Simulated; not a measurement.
# Pb2I2F2, PBE: a self-consistent calculation at fixed positions

Program: an electronic-structure code (development build), plane waves with its own PAW datasets. The cell matches entry 2200401 of the Crystallography Open Database, at 1.036 times its volume per atom.

## Input

Lengths are in Å, energies in eV and positions fractional. Keys for the starting density, mixing and convergence are left out.

```yaml
crystal:
  lattice:
    - [4.287231, 0.0, 0.0]
    - [0.0, 4.287231, 0.0]
    - [0.0, 0.0, 8.903486]
  atoms:
    - { symbol: Pb, position: [0.25, 0.25, 0.16392] }
    - { symbol: Pb, position: [0.75, 0.75, 0.83608] }
    - { symbol: I, position: [0.25, 0.25, 0.66297] }
    - { symbol: I, position: [0.75, 0.75, 0.33703] }
    - { symbol: F, position: [0.75, 0.25, 0.0] }
    - { symbol: F, position: [0.25, 0.75, 0.0] }
kpoints:
  mp_grid: { grid: [4, 4, 2], shift: [0.0, 0.0, 0.5] }
magnetization:
  spin_polarized: false
scf:
  occupations: { method: fermi_dirac }
  lower_state_search: "off"
hamiltonian:
  pseudopotentials: { kind: paw }
  xc: pbe
basis:
  ecutwfc: 420
```

## Result

- Free energy: -40458.7822 eV per cell, -6743.1304 eV per atom (its zero depends on the PAW datasets)
- Energy extrapolated to zero smearing: -40458.7822 eV per cell
- Valence electrons: 76
- k-points at the start of the run: 6
- Spin: not polarised

Electrons near each atom are the smooth valence density's integral over a sphere (radii in Å: Pb 1.40, I 1.40, F 0.96). The spheres may overlap, only waves up to 11 Å⁻¹ are summed, and the values aren't ionic charges.

| Atom | Electrons |
|---|---|
| Pb 1 | 11.73 |
| Pb 2 | 11.73 |
| I 3 | 15.09 |
| I 4 | 15.09 |
| F 5 | 6.66 |
| F 6 | 6.66 |

Long-wave Fourier components of the smooth valence density, as its integral over the cell times exp(-iG·r), in electrons:

| h k l | d, Å | Re | Im |
|---|---|---|---|
| 0 0 1 | 8.903 | 10.2 | 0.00 |
| 0 0 2 | 4.452 | -8.92 | 0.00 |
| 0 1 1 | 3.863 | 5.16 | 0.00 |
| 0 1 -1 | 3.863 | -5.16 | 0.00 |
| 1 0 1 | 3.863 | 5.16 | 0.00 |
| 1 0 -1 | 3.863 | -5.16 | 0.00 |
| 0 1 2 | 3.088 | -31.9 | 0.00 |
| 0 1 -2 | 3.088 | 31.9 | 0.00 |
| 1 0 2 | 3.088 | -31.9 | 0.00 |
| 1 0 -2 | 3.088 | 31.9 | 0.00 |
| 1 1 0 | 3.031 | -24.3 | 0.00 |
| 1 -1 0 | 3.031 | 24.3 | 0.00 |
| 0 0 3 | 2.968 | 16.1 | 0.00 |
| 1 1 1 | 2.870 | 13.5 | 0.00 |

This state isn't known to be the ground state.
